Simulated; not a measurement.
# Ba2YTl3Pb7, a composed functional: a self-consistent calculation at fixed positions

Program: an electronic-structure code (development build), plane waves with its own PAW datasets. The cell is a known structure type with other elements put in, then strained and with its atoms displaced. It was generated, and needn't be a real material.

## Input

Lengths are in Å, energies in eV and positions fractional. Keys for the starting density, mixing and convergence are left out.

```yaml
crystal:
  lattice:
    - [4.909254, 0.001292, 0.000817]
    - [0.001314, 5.000657, 0.000814]
    - [0.002496, 0.002447, 15.019963]
  atoms:
    - { symbol: Ba, position: [0.486059, 0.456134, 0.192583] }
    - { symbol: Ba, position: [0.472877, 0.515554, 0.814134] }
    - { symbol: "Y", position: [0.47962, 0.485922, 0.501456] }
    - { symbol: Tl, position: [0.972633, 0.974325, 0.999851] }
    - { symbol: Tl, position: [0.019205, 0.978867, 0.358493] }
    - { symbol: Tl, position: [0.024196, 0.954776, 0.649805] }
    - { symbol: Pb, position: [0.994626, 0.016933, 0.152594] }
    - { symbol: Pb, position: [0.047159, 0.009897, 0.840843] }
    - { symbol: Pb, position: [0.508949, 0.033301, 0.401909] }
    - { symbol: Pb, position: [0.5081, 0.044035, 0.624211] }
    - { symbol: Pb, position: [0.011732, 0.448508, 0.381038] }
    - { symbol: Pb, position: [0.030073, 0.493376, 0.641384] }
    - { symbol: Pb, position: [0.999082, 0.478525, 0.006058] }
kpoints:
  mp_grid: { grid: [4, 4, 2], shift: [0.5, 0.0, 0.0] }
magnetization:
  spin_polarized: false
scf:
  occupations: { method: methfessel_paxton, width: 0.0918 }
  lower_state_search: "off"
hamiltonian:
  pseudopotentials: { kind: paw }
  xc:
    exchange: { pbe: { weight: 1.0, kappa: 0.469, mu: 0.1772 } }
    correlation: pbesol
basis:
  ecutwfc: 420
```

## Result

- Free energy: -132612.6027 eV per cell, -10200.9694 eV per atom (its zero depends on the PAW datasets)
- Energy extrapolated to zero smearing: -132612.6031 eV per cell
- Valence electrons: 168
- k-points at the start of the run: 16
- Spin: not polarised

Electrons near each atom are the smooth valence density's integral over a sphere (radii in Å: Ba 1.40, Y 1.40, Tl 1.40, Pb 1.40). The spheres may overlap, only waves up to 11 Å⁻¹ are summed, and the values aren't ionic charges.

| Atom | Electrons |
|---|---|
| Ba 1 | 7.39 |
| Ba 2 | 7.41 |
| Y 3 | 9.13 |
| Tl 4 | 12.08 |
| Tl 5 | 11.88 |
| Tl 6 | 12.00 |
| Pb 7 | 12.44 |
| Pb 8 | 12.36 |
| Pb 9 | 12.50 |
| Pb 10 | 12.47 |
| Pb 11 | 12.49 |
| Pb 12 | 12.50 |
| Pb 13 | 12.36 |

Long-wave Fourier components of the smooth valence density, as its integral over the cell times exp(-iG·r), in electrons:

| h k l | d, Å | Re | Im |
|---|---|---|---|
| 0 0 1 | 15.020 | -16.8 | 3.17 |
| 0 0 2 | 7.510 | 8.99 | -1.14 |
| 0 0 3 | 5.007 | 25.2 | -9.24 |
| 0 1 0 | 5.001 | 19.8 | -8.59 |
| 1 0 0 | 4.909 | 40.8 | -8.05 |
| 0 1 1 | 4.745 | -3.93 | 4.05 |
| 0 1 -1 | 4.744 | 5.92 | 3.34 |
| 1 0 1 | 4.667 | 29.4 | 2.57 |
| 1 0 -1 | 4.666 | 20.2 | 3.84 |
| 0 1 2 | 4.163 | -6.38 | -0.46 |
| 0 1 -2 | 4.162 | -9.00 | -1.67 |
| 1 0 2 | 4.110 | 4.71 | 3.45 |
| 1 0 -2 | 4.109 | 0.89 | 4.30 |
| 0 0 4 | 3.755 | -36.9 | 9.40 |

This state isn't known to be the ground state.
